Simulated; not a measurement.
# Ni5Sm, a composed functional: a self-consistent calculation at fixed positions

Program: an electronic-structure code (development build), plane waves with its own PAW datasets. The cell is strained, with displaced atoms. It was generated, and needn't be a real material.

## Input

Lengths are in Å, energies in eV and positions fractional. Keys for the starting density, mixing and convergence are left out.

```yaml
crystal:
  lattice:
    - [4.900017, -0.050831, 0.06692]
    - [-2.49403, 4.238685, 0.005323]
    - [0.05384, 0.03603, 3.893184]
  atoms:
    - { symbol: Ni, position: [0.355808, 0.704172, 0.966202] }
    - { symbol: Ni, position: [0.63511, 0.302803, 0.007037] }
    - { symbol: Sm, position: [0.030921, 0.026269, 0.002676] }
    - { symbol: Ni, position: [0.509735, 0.011952, 0.534082] }
    - { symbol: Ni, position: [0.523021, 0.519529, 0.487225] }
    - { symbol: Ni, position: [0.041389, 0.497275, 0.493889] }
kpoints:
  mp_grid: { grid: [4, 4, 5], shift: [0.0, 0.0, 0.5] }
magnetization:
  spin_polarized: false
scf:
  occupations: { method: fermi_dirac }
  lower_state_search: "off"
hamiltonian:
  pseudopotentials: { kind: paw }
  xc: { exchange: { b88: 0.44, slater: 0.56 }, correlation: lda }
basis:
  ecutwfc: 420
```

## Result

- Free energy: -37272.8623 eV per cell, -6212.1437 eV per atom (its zero depends on the PAW datasets)
- Energy extrapolated to zero smearing: -37272.3763 eV per cell
- Valence electrons: 106
- k-points at the start of the run: 42
- Spin: not polarised

Electrons near each atom are the smooth valence density's integral over a sphere (radii in Å: Ni 1.38, Sm 1.40). The spheres may overlap, only waves up to 11 Å⁻¹ are summed, and the values aren't ionic charges.

| Atom | Electrons |
|---|---|
| Ni 1 | 18.14 |
| Ni 2 | 18.00 |
| Sm 3 | 13.85 |
| Ni 4 | 18.21 |
| Ni 5 | 17.93 |
| Ni 6 | 17.90 |

Long-wave Fourier components of the smooth valence density, as its integral over the cell times exp(-iG·r), in electrons:

| h k l | d, Å | Re | Im |
|---|---|---|---|
| 1 -1 0 | 4.274 | -20.2 | 2.52 |
| 0 1 0 | 4.212 | -13.7 | -1.20 |
| 1 0 0 | 4.196 | -24.5 | -3.57 |
| 0 0 1 | 3.892 | -4.27 | 3.77 |
| 1 0 1 | 2.902 | 7.12 | -4.94 |
| 1 -1 1 | 2.899 | 4.11 | -9.34 |
| 0 1 1 | 2.886 | 10.8 | 1.78 |
| 1 -1 -1 | 2.857 | 9.32 | 0.51 |
| 0 1 -1 | 2.832 | 16.5 | -5.50 |
| 1 0 -1 | 2.807 | 1.94 | 2.60 |
| 1 -2 0 | 2.459 | 17.7 | -3.20 |
| 2 -1 0 | 2.449 | 20.3 | 8.08 |
| 1 1 0 | 2.414 | 16.6 | -0.83 |
| 2 -2 0 | 2.137 | 27.7 | -7.24 |

This state isn't known to be the ground state.
